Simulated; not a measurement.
# C2O2NH5, PBEsol: a self-consistent calculation at fixed positions

Program: an electronic-structure code (development build), plane waves with its own PAW datasets. The system is an isolated atom, molecule or cluster in a periodic box.

## Input

Lengths are in Å, energies in eV and positions fractional. Keys for the starting density, mixing and convergence are left out.

```yaml
crystal:
  lattice:
    - [10.553593, 0.0, 0.0]
    - [0.0, 9.892707, 0.0]
    - [0.0, 0.0, 9.794039]
  atoms:
    - { symbol: C, position: [0.597143068, 0.427978315, 0.560928614] }
    - { symbol: O, position: [0.528010902, 0.531488248, 0.625700592] }
    - { symbol: O, position: [0.513102894, 0.355919508, 0.477852058] }
    - { symbol: "N", position: [0.412523848, 0.440189352, 0.444502243] }
    - { symbol: C, position: [0.412561851, 0.542045389, 0.551454272] }
    - { symbol: H, position: [0.666368852, 0.462869119, 0.507925977] }
    - { symbol: H, position: [0.635752803, 0.36282599, 0.640494842] }
    - { symbol: H, position: [0.446457661, 0.49126872, 0.359505158] }
    - { symbol: H, position: [0.407212841, 0.644080492, 0.507292991] }
    - { symbol: H, position: [0.333631148, 0.528041913, 0.622788941] }
kpoints:
  mp_grid: { grid: [1, 1, 1], shift: [0.0, 0.0, 0.0] }
magnetization:
  spin_polarized: false
scf:
  occupations: { method: fermi_dirac }
  lower_state_search: "off"
hamiltonian:
  pseudopotentials: { kind: paw }
  xc: pbesol
basis:
  ecutwfc: 420
```

## Result

- Free energy: -2068.4993 eV per cell, -206.8499 eV per atom (its zero depends on the PAW datasets)
- Energy extrapolated to zero smearing: -2068.4993 eV per cell
- Valence electrons: 30
- k-points at the start of the run: 1
- Spin: not polarised

Electrons near each atom are the smooth valence density's integral over a sphere (radii in Å: C 1.06, O 0.95, N 1.02, H 0.66). The spheres may overlap, only waves up to 11 Å⁻¹ are summed, and the values aren't ionic charges.

| Atom | Electrons |
|---|---|
| C 1 | 5.18 |
| O 2 | 5.97 |
| O 3 | 6.00 |
| N 4 | 5.55 |
| C 5 | 4.89 |
| H 6 | 1.08 |
| H 7 | 0.88 |
| H 8 | 0.95 |
| H 9 | 0.87 |
| H 10 | 0.88 |

Long-wave Fourier components of the smooth valence density, as its integral over the cell times exp(-iG·r), in electrons:

| h k l | d, Å | Re | Im |
|---|---|---|---|
| 1 0 0 | 10.554 | -25.4 | -1.00 |
| 0 1 0 | 9.893 | -24.8 | -6.06 |
| 0 0 1 | 9.794 | -25.3 | 5.10 |
| 1 1 0 | 7.218 | 22.6 | 6.45 |
| 1 -1 0 | 7.218 | 19.1 | -4.14 |
| 1 0 1 | 7.179 | 19.5 | -3.11 |
| 1 0 -1 | 7.179 | 23.3 | 5.28 |
| 0 1 1 | 6.960 | 19.1 | 0.93 |
| 0 1 -1 | 6.960 | 22.1 | 10.6 |
| 1 1 1 | 5.810 | -15.7 | -1.13 |
| 1 1 -1 | 5.810 | -21.9 | -11.4 |
| 1 -1 1 | 5.810 | -15.7 | 6.94 |
| 1 -1 -1 | 5.810 | -15.9 | 0.98 |
| 2 0 0 | 5.277 | 15.0 | 1.39 |

This state isn't known to be the ground state.
